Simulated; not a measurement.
# Sb2Cs6, r2SCAN: a self-consistent calculation at fixed positions

Program: an electronic-structure code (development build), plane waves with its own PAW datasets. The cell is a known structure type with other elements put in, at an estimated volume. It was generated, and needn't be a real material.

## Input

Lengths are in Å, energies in eV and positions fractional. Keys for the starting density, mixing and convergence are left out.

```yaml
crystal:
  lattice:
    - [6.214999, 0.0, 0.0]
    - [-3.107499, 5.382351, 0.0]
    - [0.0, 0.0, 11.018992]
  atoms:
    - { symbol: Sb, position: [0.3333, 0.6667, 0.25] }
    - { symbol: Sb, position: [0.6666, 0.3333, 0.75] }
    - { symbol: Cs, position: [0.0, 0.0, 0.25] }
    - { symbol: Cs, position: [0.0, 0.0, 0.75] }
    - { symbol: Cs, position: [0.3333, 0.6667, 0.5833] }
    - { symbol: Cs, position: [0.6666, 0.3333, 0.0833] }
    - { symbol: Cs, position: [0.3333, 0.6667, 0.9167] }
    - { symbol: Cs, position: [0.6667, 0.3334, 0.4167] }
kpoints:
  mp_grid: { grid: [4, 4, 2], shift: [0.0, 0.0, 0.5] }
magnetization:
  spin_polarized: false
scf:
  occupations: { method: gaussian, width: 0.051 }
  lower_state_search: "off"
hamiltonian:
  pseudopotentials: { kind: paw }
  xc: r2scan
basis:
  ecutwfc: 500
```

## Result

- Free energy: -47117.3979 eV per cell, -5889.6747 eV per atom (its zero depends on the PAW datasets)
- Energy extrapolated to zero smearing: -47117.3979 eV per cell
- Valence electrons: 84
- k-points at the start of the run: 16
- Spin: not polarised

Electrons near each atom are the smooth valence density's integral over a sphere (radii in Å: Sb 1.40, Cs 1.40). The spheres may overlap, only waves up to 11 Å⁻¹ are summed, and the values aren't ionic charges.

| Atom | Electrons |
|---|---|
| Sb 1 | 13.17 |
| Sb 2 | 13.17 |
| Cs 3 | 6.72 |
| Cs 4 | 6.72 |
| Cs 5 | 6.70 |
| Cs 6 | 6.70 |
| Cs 7 | 6.70 |
| Cs 8 | 6.70 |

Long-wave Fourier components of the smooth valence density, as the integral over the cell of the density times exp(-iG·r), in electrons:

| h k l | d, Å | Re | Im |
|---|---|---|---|
| 0 0 2 | 5.510 | -26.2 | 0.00 |
| 0 1 0 | 5.382 | -13.0 | 0.00 |
| 1 0 0 | 5.382 | -13.0 | -0.01 |
| 1 -1 0 | 5.382 | -13.0 | -0.01 |
| 0 1 1 | 4.836 | 11.5 | 0.00 |
| 0 1 -1 | 4.836 | -11.5 | 0.00 |
| 1 0 1 | 4.836 | -11.5 | -0.01 |
| 1 0 -1 | 4.836 | 11.5 | 0.00 |
| 1 -1 1 | 4.836 | 11.5 | 0.00 |
| 1 -1 -1 | 4.836 | -11.5 | 0.00 |
| 0 1 2 | 3.850 | -2.71 | 0.00 |
| 0 1 -2 | 3.850 | -2.71 | 0.00 |
| 1 0 2 | 3.850 | -2.70 | 0.00 |
| 1 0 -2 | 3.850 | -2.70 | 0.00 |

This state isn't known to be the ground state.
